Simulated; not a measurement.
# AsLiS4Ga, r2SCAN: a self-consistent calculation at fixed positions

Program: an electronic-structure code (development build), plane waves with its own PAW datasets. The cell is a known structure type with other elements put in, at an estimated volume. It was generated, and needn't be a real material.

## Input

Lengths are in Å, energies in eV and positions fractional. Keys for the starting density, mixing and convergence are left out.

```yaml
crystal:
  lattice:
    - [0.0, 5.867603, 0.0]
    - [5.867603, 0.0, 0.0]
    - [2.933801, 2.933801, -4.557669]
  atoms:
    - { symbol: As, position: [0.75, 0.25, 0.5] }
    - { symbol: Li, position: [0.5, 0.5, 0.0] }
    - { symbol: S, position: [0.412, 0.9223, 0.7304] }
    - { symbol: S, position: [0.0777, 0.1424, 0.2696] }
    - { symbol: S, position: [0.8576, 0.3473, 0.7304] }
    - { symbol: S, position: [0.6527, 0.588, 0.2696] }
    - { symbol: Ga, position: [0.0, 0.0, 0.0] }
kpoints:
  mp_grid: { grid: [4, 4, 4], shift: [0.0, 0.0, 0.0] }
magnetization:
  spin_polarized: false
scf:
  occupations: { method: tetrahedron }
  lower_state_search: "off"
hamiltonian:
  pseudopotentials: { kind: paw }
  xc: r2scan
basis:
  ecutwfc: 500
```

## Result

- Free energy: -12485.5161 eV per cell, -1783.6452 eV per atom (its zero depends on the PAW datasets)
- Valence electrons: 55
- k-points at the start of the run: 14
- Spin: not polarised

Electrons near each atom are the smooth valence density's integral over a sphere (radii in Å: As 1.40, Li 1.40, S 1.32, Ga 1.40). The spheres may overlap, only waves up to 11 Å⁻¹ are summed, and the values aren't ionic charges.

| Atom | Electrons |
|---|---|
| As 1 | 15.06 |
| Li 2 | 2.75 |
| S 3 | 5.51 |
| S 4 | 5.51 |
| S 5 | 5.51 |
| S 6 | 5.51 |
| Ga 7 | 12.02 |

Long-wave Fourier components of the smooth valence density, as its integral over the cell times exp(-iG·r), in electrons:

| h k l | d, Å | Re | Im |
|---|---|---|---|
| 0 1 0 | 4.934 | 9.01 | -15.1 |
| 0 1 1 | 4.934 | 9.01 | 15.1 |
| 1 0 0 | 4.934 | 9.01 | 15.1 |
| 1 0 1 | 4.934 | 9.01 | -15.1 |
| 0 0 1 | 4.558 | -1.31 | 0.00 |
| 1 -1 0 | 4.149 | 0.17 | 0.00 |
| 1 1 1 | 4.149 | 0.17 | 0.00 |
| 1 1 2 | 3.068 | 21.1 | 10.4 |
| 1 1 0 | 3.068 | 21.1 | -10.4 |
| 1 -1 1 | 3.068 | 21.1 | -10.4 |
| 1 -1 -1 | 3.068 | 21.1 | 10.4 |
| 0 2 1 | 2.934 | 11.3 | 0.00 |
| 2 0 1 | 2.934 | 11.3 | 0.00 |
| 0 1 2 | 2.698 | 6.52 | -8.11 |

This state isn't known to be the ground state.
